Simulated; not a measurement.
# TlHgN3O6, a composed functional: a self-consistent calculation at fixed positions

Program: an electronic-structure code (development build), plane waves with its own PAW datasets. The cell is strained, with displaced atoms. It was generated, and needn't be a real material.

## Input

Lengths are in Å, energies in eV and positions fractional. Keys for the starting density, mixing and convergence are left out.

```yaml
crystal:
  lattice:
    - [5.339248, 0.013266, 0.000475]
    - [0.013266, 5.337577, -0.00687]
    - [0.000475, -0.00687, 5.3567]
  atoms:
    - { symbol: Tl, position: [0.992237, 0.006158, 0.018932] }
    - { symbol: Hg, position: [0.502082, 0.505845, 0.502806] }
    - { symbol: "N", position: [0.011544, 0.504064, 0.488642] }
    - { symbol: "N", position: [0.50417, 0.005712, 0.493996] }
    - { symbol: "N", position: [0.506344, 0.50044, 0.026279] }
    - { symbol: O, position: [0.008519, 0.24366, 0.514128] }
    - { symbol: O, position: [0.006316, 0.750406, 0.474538] }
    - { symbol: O, position: [0.473664, 0.989091, 0.236712] }
    - { symbol: O, position: [0.509268, 0.98808, 0.761991] }
    - { symbol: O, position: [0.235054, 0.526062, 0.992021] }
    - { symbol: O, position: [0.764301, 0.514053, 0.99721] }
kpoints:
  mp_grid: { grid: [4, 4, 4], shift: [0.0, 0.0, 0.5] }
magnetization:
  spin_polarized: false
scf:
  occupations: { method: fermi_dirac }
  lower_state_search: "off"
hamiltonian:
  pseudopotentials: { kind: paw }
  xc: { exchange: r2scan, correlation: pbe }
basis:
  ecutwfc: 500
```

## Result

- Free energy: -29821.5738 eV per cell, -2711.0522 eV per atom (its zero depends on the PAW datasets)
- Energy extrapolated to zero smearing: -29821.3885 eV per cell
- Valence electrons: 84
- k-points at the start of the run: 32
- Spin: not polarised

Electrons near each atom are the smooth valence density's integral over a sphere (radii in Å: Tl 1.40, Hg 1.40, N 1.02, O 0.95). The spheres may overlap, only waves up to 11 Å⁻¹ are summed, and the values aren't ionic charges.

| Atom | Electrons |
|---|---|
| Tl 1 | 11.09 |
| Hg 2 | 18.45 |
| N 3 | 5.29 |
| N 4 | 5.04 |
| N 5 | 5.00 |
| O 6 | 5.57 |
| O 7 | 5.71 |
| O 8 | 5.60 |
| O 9 | 5.54 |
| O 10 | 5.52 |
| O 11 | 5.62 |

Long-wave Fourier components of the smooth valence density, as its integral over the cell times exp(-iG·r), in electrons:

| h k l | d, Å | Re | Im |
|---|---|---|---|
| 0 0 1 | 5.357 | -9.97 | -2.11 |
| 1 0 0 | 5.339 | -9.95 | -0.40 |
| 0 1 0 | 5.338 | -10.6 | 2.24 |
| 0 1 -1 | 3.786 | 9.30 | 1.32 |
| 1 1 0 | 3.784 | 9.55 | -1.20 |
| 1 0 1 | 3.782 | 9.15 | -0.20 |
| 1 0 -1 | 3.781 | 10.9 | 1.93 |
| 0 1 1 | 3.776 | 11.3 | -0.20 |
| 1 -1 0 | 3.765 | 8.76 | 1.08 |
| 1 1 -1 | 3.093 | 2.31 | 1.08 |
| 1 1 1 | 3.088 | 2.41 | -1.04 |
| 1 -1 1 | 3.083 | -0.65 | -1.00 |
| 1 -1 -1 | 3.078 | 3.75 | 0.75 |
| 0 0 2 | 2.678 | 32.8 | -1.19 |

This state isn't known to be the ground state.
